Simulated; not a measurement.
# Cs2F2, PBE: a self-consistent calculation at fixed positions

Program: an electronic-structure code (development build), plane waves with its own PAW datasets. The cell is strained, with displaced atoms. It was generated, and needn't be a real material.

## Input

Lengths are in Å, energies in eV and positions fractional. Keys for the starting density, mixing and convergence are left out.

```yaml
crystal:
  lattice:
    - [-3.070093, 6.126783, 3.077029]
    - [3.067244, 0.004924, 3.064332]
    - [3.068255, 3.060517, 0.003912]
  atoms:
    - { symbol: Cs, position: [0.996917, 0.99564, 0.003555] }
    - { symbol: Cs, position: [0.499507, 0.474367, 0.020676] }
    - { symbol: F, position: [0.239474, 0.752778, 0.492422] }
    - { symbol: F, position: [0.743263, 0.25475, 0.499183] }
kpoints:
  mp_grid: { grid: [3, 5, 5], shift: [0.5, 0.5, 0.0] }
magnetization:
  spin_polarized: false
scf:
  occupations: { method: fermi_dirac }
  lower_state_search: "off"
hamiltonian:
  pseudopotentials: { kind: paw }
  xc: pbe
basis:
  ecutwfc: 420
```

## Result

- Free energy: -12963.2408 eV per cell, -3240.8102 eV per atom (its zero depends on the PAW datasets)
- Energy extrapolated to zero smearing: -12963.2408 eV per cell
- Valence electrons: 32
- k-points at the start of the run: 38
- Spin: not polarised

Electrons near each atom are the smooth valence density's integral over a sphere (radii in Å: Cs 1.40, F 0.96). The spheres may overlap, only waves up to 11 Å⁻¹ are summed, and the values aren't ionic charges.

| Atom | Electrons |
|---|---|
| Cs 1 | 6.69 |
| Cs 2 | 6.69 |
| F 3 | 6.66 |
| F 4 | 6.66 |

Long-wave Fourier components of the smooth valence density, as the integral over the cell of the density times exp(-iG·r), in electrons:

| h k l | d, Å | Re | Im |
|---|---|---|---|
| 1 0 0 | 7.088 | 0.17 | 0.12 |
| 0 1 1 | 3.700 | 0.34 | -0.11 |
| 0 1 0 | 3.693 | -0.02 | -0.56 |
| 1 0 1 | 3.689 | -0.37 | 0.49 |
| 2 0 0 | 3.544 | -4.02 | -1.13 |
| 1 1 1 | 3.542 | -4.07 | -0.45 |
| 0 0 1 | 3.536 | -4.13 | -0.92 |
| 1 -1 0 | 3.534 | -4.12 | -1.59 |
| 1 -1 -1 | 3.068 | 17.7 | 0.54 |
| 1 1 0 | 3.066 | 17.6 | 1.01 |
| 2 0 1 | 3.061 | 17.5 | 1.19 |
| 2 1 1 | 2.815 | -0.55 | -0.04 |
| 1 0 -1 | 2.814 | 0.12 | -0.23 |
| 2 -1 0 | 2.811 | -0.16 | 0.40 |

This state isn't known to be the ground state.
